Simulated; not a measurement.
# Au8In4Sr2, r2SCAN: a self-consistent calculation at fixed positions

Program: an electronic-structure code (development build), plane waves with its own PAW datasets. The cell is a known structure type with other elements put in, then strained and with its atoms displaced. It was generated, and needn't be a real material.

## Input

Lengths are in Å, energies in eV and positions fractional. Keys for the starting density, mixing and convergence are left out.

```yaml
crystal:
  lattice:
    - [-4.201511, 4.213169, 4.110593]
    - [4.176814, -4.198776, 4.070106]
    - [4.20755, 4.204816, -4.095686]
  atoms:
    - { symbol: Au, position: [0.98216, 0.470444, 0.809533] }
    - { symbol: Au, position: [0.477757, 0.646216, 0.527543] }
    - { symbol: Au, position: [0.700449, 0.167422, 0.204458] }
    - { symbol: Au, position: [0.22275, 0.018853, 0.549002] }
    - { symbol: Au, position: [0.478897, 0.297825, 0.466525] }
    - { symbol: Au, position: [0.013006, 0.540573, 0.188374] }
    - { symbol: Au, position: [0.81904, 0.968218, 0.501222] }
    - { symbol: Au, position: [0.30967, 0.861832, 0.790442] }
    - { symbol: In, position: [0.635923, 0.129877, 0.829891] }
    - { symbol: In, position: [0.149922, 0.346497, 0.478608] }
    - { symbol: In, position: [0.436347, 0.888093, 0.235175] }
    - { symbol: In, position: [0.818446, 0.645564, 0.504577] }
    - { symbol: Sr, position: [0.251738, 0.275761, 0.985312] }
    - { symbol: Sr, position: [0.733164, 0.744252, 0.958923] }
kpoints:
  mp_grid: { grid: [3, 3, 3], shift: [0.0, 0.5, 0.0] }
magnetization:
  spin_polarized: false
scf:
  occupations: { method: fermi_dirac, width: 0.1331 }
  lower_state_search: "off"
hamiltonian:
  pseudopotentials: { kind: paw }
  xc: r2scan
basis:
  ecutwfc: 500
```

## Result

- Free energy: -134865.1925 eV per cell, -9633.2280 eV per atom (its zero depends on the PAW datasets)
- Energy extrapolated to zero smearing: -134865.0620 eV per cell
- Valence electrons: 224
- k-points at the start of the run: 14
- Spin: not polarised

Electrons near each atom are the smooth valence density's integral over a sphere (radii in Å: Au 1.40, In 1.40, Sr 1.40). The spheres may overlap, only waves up to 11 Å⁻¹ are summed, and the values aren't ionic charges.

| Atom | Electrons |
|---|---|
| Au 1 | 17.95 |
| Au 2 | 18.38 |
| Au 3 | 18.22 |
| Au 4 | 18.25 |
| Au 5 | 18.28 |
| Au 6 | 17.98 |
| Au 7 | 18.20 |
| Au 8 | 18.29 |
| In 9 | 11.92 |
| In 10 | 11.80 |
| In 11 | 11.78 |
| In 12 | 11.86 |
| Sr 13 | 8.09 |
| Sr 14 | 8.10 |

Long-wave Fourier components of the smooth valence density, as its integral over the cell times exp(-iG·r), in electrons:

| h k l | d, Å | Re | Im |
|---|---|---|---|
| 0 0 1 | 5.945 | -44.4 | 5.05 |
| 1 -1 0 | 5.936 | -32.7 | -0.64 |
| 1 0 0 | 5.877 | -8.36 | 0.11 |
| 1 0 -1 | 5.873 | -2.02 | 4.48 |
| 0 1 -1 | 5.856 | 4.52 | -7.69 |
| 0 1 0 | 5.838 | 5.77 | -3.09 |
| 1 -1 1 | 4.209 | -38.1 | 6.47 |
| 1 -1 -1 | 4.192 | -52.2 | -1.56 |
| 1 1 -1 | 4.090 | -39.7 | -0.36 |
| 2 -1 0 | 3.424 | -24.0 | 0.00 |
| 1 0 1 | 3.420 | 27.0 | 8.71 |
| 0 1 -2 | 3.419 | -9.66 | 0.73 |
| 2 -1 -1 | 3.418 | 20.1 | -3.39 |
| 1 0 -2 | 3.417 | -8.02 | 3.26 |

This state isn't known to be the ground state.
